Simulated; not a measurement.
# B2Cl8PdRb2, r2SCAN: a self-consistent calculation at fixed positions

Program: an electronic-structure code (development build), plane waves with its own PAW datasets. The cell is a known structure type with other elements put in, at an estimated volume. It was generated, and needn't be a real material.

## Input

Lengths are in Å, energies in eV and positions fractional. Keys for the starting density, mixing and convergence are left out.

```yaml
crystal:
  lattice:
    - [5.517014, 3.286046, 0.0]
    - [5.517014, -3.286046, 0.0]
    - [3.235573, 0.0, -8.90901]
  atoms:
    - { symbol: B, position: [0.1336, 0.1336, 0.6018] }
    - { symbol: B, position: [0.8664, 0.8664, 0.3982] }
    - { symbol: Cl, position: [0.9191, 0.9191, 0.691] }
    - { symbol: Cl, position: [0.0809, 0.0809, 0.309] }
    - { symbol: Cl, position: [0.8981, 0.3693, 0.865] }
    - { symbol: Cl, position: [0.6307, 0.1019, 0.135] }
    - { symbol: Cl, position: [0.1019, 0.6307, 0.135] }
    - { symbol: Cl, position: [0.3693, 0.8981, 0.865] }
    - { symbol: Pd, position: [0.0, 0.0, 0.0] }
    - { symbol: Rb, position: [0.3732, 0.3732, 0.8335] }
    - { symbol: Rb, position: [0.6268, 0.6268, 0.1665] }
    - { symbol: Cl, position: [0.3472, 0.3472, 0.499] }
    - { symbol: Cl, position: [0.6528, 0.6528, 0.501] }
kpoints:
  mp_grid: { grid: [3, 3, 2], shift: [0.5, 0.5, 0.5] }
magnetization:
  spin_polarized: false
scf:
  occupations: { method: fermi_dirac, width: 0.0136 }
  lower_state_search: "off"
hamiltonian:
  pseudopotentials: { kind: paw }
  xc: r2scan
basis:
  ecutwfc: 500
```

## Result

- Free energy: -22529.1435 eV per cell, -1733.0110 eV per atom (its zero depends on the PAW datasets)
- Energy extrapolated to zero smearing: -22529.1435 eV per cell
- Valence electrons: 98
- k-points at the start of the run: 6
- Spin: not polarised

Electrons near each atom are the smooth valence density's integral over a sphere (radii in Å: B 1.15, Cl 1.28, Pd 1.40, Rb 1.40). The spheres may overlap, only waves up to 11 Å⁻¹ are summed, and the values aren't ionic charges.

| Atom | Electrons |
|---|---|
| B 1 | 1.89 |
| B 2 | 1.89 |
| Cl 3 | 6.10 |
| Cl 4 | 6.10 |
| Cl 5 | 6.31 |
| Cl 6 | 6.31 |
| Cl 7 | 6.31 |
| Cl 8 | 6.31 |
| Pd 9 | 17.73 |
| Rb 10 | 7.49 |
| Rb 11 | 7.49 |
| Cl 12 | 6.09 |
| Cl 13 | 6.09 |

Long-wave Fourier components of the smooth valence density, as its integral over the cell times exp(-iG·r), in electrons:

| h k l | d, Å | Re | Im |
|---|---|---|---|
| 0 0 1 | 8.909 | 20.4 | 0.00 |
| 0 1 0 | 5.551 | 13.6 | 0.00 |
| 1 0 0 | 5.551 | 13.6 | 0.00 |
| 1 1 1 | 5.345 | 14.5 | 0.00 |
| 1 1 0 | 5.186 | 14.1 | 0.00 |
| 1 0 1 | 5.153 | 18.2 | 0.00 |
| 0 1 1 | 5.153 | 18.2 | 0.00 |
| 0 0 2 | 4.455 | 9.58 | 0.00 |
| 0 1 -1 | 4.367 | 6.32 | 0.00 |
| 1 0 -1 | 4.367 | 6.32 | 0.00 |
| 1 1 2 | 4.151 | 18.9 | 0.00 |
| 1 1 -1 | 3.936 | 15.0 | 0.00 |
| 0 1 2 | 3.833 | 15.5 | 0.00 |
| 1 0 2 | 3.833 | 15.5 | 0.00 |

This state isn't known to be the ground state.
